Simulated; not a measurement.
# Cr4O6, PBE: a self-consistent calculation at fixed positions

Program: an electronic-structure code (development build), plane waves with its own PAW datasets. The cell is strained, with displaced atoms. It was generated, and needn't be a real material.

## Input

Lengths are in Å, energies in eV and positions fractional. Keys for the starting density, mixing and convergence are left out.

```yaml
crystal:
  lattice:
    - [5.39797251, 0.02154127, -0.0071727]
    - [3.11379143, 4.41513859, -0.00499354]
    - [3.09710645, 1.61637446, 4.12111059]
  atoms:
    - { symbol: Cr, position: [0.09004477, 0.11354712, 0.0980958] }
    - { symbol: Cr, position: [0.3985869, 0.40789867, 0.40542673] }
    - { symbol: Cr, position: [0.89252747, 0.90561266, 0.89374698] }
    - { symbol: Cr, position: [0.60221233, 0.5830344, 0.59255435] }
    - { symbol: O, position: [0.70505775, 0.80689148, 0.24494728] }
    - { symbol: O, position: [0.26418077, 0.70900137, 0.78500801] }
    - { symbol: O, position: [0.80475065, 0.23766415, 0.70488701] }
    - { symbol: O, position: [0.28392601, 0.19693568, 0.75829769] }
    - { symbol: O, position: [0.72185344, 0.32224707, 0.22253224] }
    - { symbol: O, position: [0.2115038, 0.73280243, 0.321518] }
kpoints:
  mp_grid: { grid: [5, 5, 4], shift: [0.0, 0.5, 0.5] }
magnetization:
  spin_polarized: false
scf:
  occupations: { method: fermi_dirac }
  lower_state_search: "off"
hamiltonian:
  pseudopotentials: { kind: paw }
  xc: pbe
basis:
  ecutwfc: 420
```

## Result

- Free energy: -16888.4958 eV per cell, -1688.8496 eV per atom (its zero depends on the PAW datasets)
- Energy extrapolated to zero smearing: -16888.3868 eV per cell
- Valence electrons: 92
- k-points at the start of the run: 50
- Spin: not polarised

Electrons near each atom are the smooth valence density's integral over a sphere (radii in Å: Cr 1.40, O 0.95). The spheres may overlap, only waves up to 11 Å⁻¹ are summed, and the values aren't ionic charges.

| Atom | Electrons |
|---|---|
| Cr 1 | 17.74 |
| Cr 2 | 19.85 |
| Cr 3 | 18.74 |
| Cr 4 | 18.80 |
| O 5 | 6.43 |
| O 6 | 6.44 |
| O 7 | 6.75 |
| O 8 | 6.52 |
| O 9 | 6.71 |
| O 10 | 6.60 |

Long-wave Fourier components of the smooth valence density, as its integral over the cell times exp(-iG·r), in electrons:

| h k l | d, Å | Re | Im |
|---|---|---|---|
| 1 1 1 | 4.574 | -3.33 | 0.06 |
| 0 0 1 | 4.125 | -1.90 | 0.59 |
| 0 1 0 | 4.104 | -1.55 | -1.27 |
| 1 0 0 | 4.103 | -0.69 | 0.70 |
| 1 1 0 | 3.665 | 23.2 | -0.18 |
| 0 1 1 | 3.643 | 23.5 | 1.13 |
| 1 0 1 | 3.638 | 22.5 | 2.25 |
| 1 1 2 | 2.686 | -34.0 | 0.64 |
| 1 2 1 | 2.684 | -33.3 | 1.68 |
| 2 1 1 | 2.682 | -35.0 | -1.32 |
| 1 0 -1 | 2.494 | 24.0 | -0.32 |
| 0 1 -1 | 2.493 | 25.5 | -2.81 |
| 1 -1 0 | 2.476 | 25.2 | 1.79 |
| 2 2 1 | 2.320 | -1.29 | 0.84 |

This state isn't known to be the ground state.
